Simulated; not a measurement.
# BaYRu2O5, r2SCAN: a self-consistent calculation at fixed positions

Program: an electronic-structure code (development build), plane waves with its own PAW datasets. The cell is a known structure type with other elements put in, then strained and with its atoms displaced. It was generated, and needn't be a real material.

## Input

Lengths are in Å, energies in eV and positions fractional. Keys for the starting density, mixing and convergence are left out.

```yaml
crystal:
  lattice:
    - [4.075297, -0.019337, 0.008251]
    - [-0.019337, 3.967947, -0.032131]
    - [0.015903, -0.061934, 7.486351]
  atoms:
    - { symbol: Ba, position: [0.97542, 0.990892, 0.014872] }
    - { symbol: "Y", position: [0.995572, 0.928475, 0.504276] }
    - { symbol: Ru, position: [0.484721, 0.499063, 0.249115] }
    - { symbol: Ru, position: [0.517584, 0.460311, 0.756951] }
    - { symbol: O, position: [0.510364, 0.532948, 0.99587] }
    - { symbol: O, position: [0.979887, 0.506602, 0.31938] }
    - { symbol: O, position: [0.524356, 0.9934, 0.308425] }
    - { symbol: O, position: [0.964447, 0.490162, 0.683838] }
    - { symbol: O, position: [0.479232, 0.981911, 0.697949] }
kpoints:
  mp_grid: { grid: [5, 5, 3], shift: [0.5, 0.0, 0.5] }
magnetization:
  spin_polarized: false
scf:
  occupations: { method: cold, width: 0.0796 }
  lower_state_search: "off"
hamiltonian:
  pseudopotentials: { kind: paw }
  xc: r2scan
basis:
  ecutwfc: 500
```

## Result

- Free energy: -24451.9177 eV per cell, -2716.8797 eV per atom (its zero depends on the PAW datasets)
- Energy extrapolated to zero smearing: -24451.9163 eV per cell
- Valence electrons: 83
- k-points at the start of the run: 38
- Spin: not polarised

Electrons near each atom are the smooth valence density's integral over a sphere (radii in Å: Ba 1.40, Y 1.40, Ru 1.40, O 0.95). The spheres may overlap, only waves up to 11 Å⁻¹ are summed, and the values aren't ionic charges.

| Atom | Electrons |
|---|---|
| Ba 1 | 7.40 |
| Y 2 | 8.91 |
| Ru 3 | 15.56 |
| Ru 4 | 15.87 |
| O 5 | 5.86 |
| O 6 | 5.73 |
| O 7 | 5.73 |
| O 8 | 5.75 |
| O 9 | 5.73 |

Long-wave Fourier components of the smooth valence density, as its integral over the cell times exp(-iG·r), in electrons:

| h k l | d, Å | Re | Im |
|---|---|---|---|
| 0 0 1 | 7.486 | -3.59 | -0.28 |
| 1 0 0 | 4.075 | -16.6 | 3.44 |
| 0 1 0 | 3.967 | -16.8 | 2.07 |
| 0 0 2 | 3.743 | -20.8 | 0.31 |
| 1 0 1 | 3.585 | -9.31 | -0.30 |
| 1 0 -1 | 3.573 | -6.66 | 0.59 |
| 0 1 -1 | 3.529 | -8.39 | -1.80 |
| 0 1 1 | 3.482 | -3.08 | -1.77 |
| 1 -1 0 | 2.856 | 12.3 | -4.19 |
| 1 1 0 | 2.829 | 12.5 | 1.78 |
| 1 0 2 | 2.762 | 21.4 | -2.05 |
| 1 0 -2 | 2.751 | 22.4 | 1.46 |
| 0 1 -2 | 2.745 | 19.2 | 6.30 |
| 0 1 2 | 2.701 | 19.2 | 3.36 |

This state isn't known to be the ground state.
